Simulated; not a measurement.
# Y2Rb2S4, r2SCAN: a self-consistent calculation at fixed positions

Program: an electronic-structure code (development build), plane waves with its own PAW datasets. The cell is disordered. It was generated, and needn't be a real material.

## Input

Lengths are in Å, energies in eV and positions fractional. Keys for the starting density, mixing and convergence are left out.

```yaml
crystal:
  lattice:
    - [5.851438, 0.659494, -0.163431]
    - [-0.391206, 6.472564, -0.679584]
    - [-0.229421, -0.25461, 5.746604]
  atoms:
    - { symbol: "Y", position: [0.542299, 0.008833, 0.040733] }
    - { symbol: "Y", position: [0.084357, 0.219824, 0.312024] }
    - { symbol: Rb, position: [0.318806, 0.701907, 0.526069] }
    - { symbol: Rb, position: [0.816026, 0.428583, 0.825474] }
    - { symbol: S, position: [0.797483, 0.845698, 0.653578] }
    - { symbol: S, position: [0.859626, 0.740957, 0.261399] }
    - { symbol: S, position: [0.075538, 0.86546, 0.96369] }
    - { symbol: S, position: [0.514781, 0.119655, 0.53277] }
kpoints:
  mp_grid: { grid: [3, 3, 3], shift: [0.0, 0.5, 0.0] }
magnetization:
  spin_polarized: false
scf:
  occupations: { method: fermi_dirac, width: 0.0267 }
  lower_state_search: "off"
hamiltonian:
  pseudopotentials: { kind: paw }
  xc: r2scan
basis:
  ecutwfc: 500
```

## Result

- Free energy: -17901.7461 eV per cell, -2237.7183 eV per atom (its zero depends on the PAW datasets)
- Energy extrapolated to zero smearing: -17901.7423 eV per cell
- Valence electrons: 64
- k-points at the start of the run: 14
- Spin: not polarised

Electrons near each atom are the smooth valence density's integral over a sphere (radii in Å: Y 1.40, Rb 1.40, S 1.32). The spheres may overlap, only waves up to 11 Å⁻¹ are summed, and the values aren't ionic charges.

| Atom | Electrons |
|---|---|
| Y 1 | 8.79 |
| Y 2 | 8.81 |
| Rb 3 | 7.56 |
| Rb 4 | 7.55 |
| S 5 | 5.47 |
| S 6 | 5.35 |
| S 7 | 5.38 |
| S 8 | 5.36 |

Long-wave Fourier components of the smooth valence density, as the integral over the cell of the density times exp(-iG·r), in electrons:

| h k l | d, Å | Re | Im |
|---|---|---|---|
| 0 1 0 | 6.444 | 11.6 | 4.09 |
| 1 0 0 | 5.870 | 2.85 | 4.51 |
| 0 0 1 | 5.683 | -1.74 | -1.53 |
| 0 1 -1 | 4.599 | 8.65 | 3.92 |
| 1 1 0 | 4.439 | -8.14 | -0.97 |
| 1 -1 0 | 4.246 | -6.25 | -1.27 |
| 1 0 -1 | 4.223 | 7.75 | 9.88 |
| 0 1 1 | 3.990 | -0.07 | -5.46 |
| 1 0 1 | 3.956 | -5.07 | 2.29 |
| 1 1 -1 | 3.779 | -1.92 | -6.55 |
| 1 -1 1 | 3.480 | 1.06 | -12.9 |
| 1 -1 -1 | 3.328 | -8.37 | -0.18 |
| 1 1 1 | 3.272 | -4.29 | 4.66 |
| 0 2 0 | 3.222 | -4.76 | 0.42 |

This state isn't known to be the ground state.
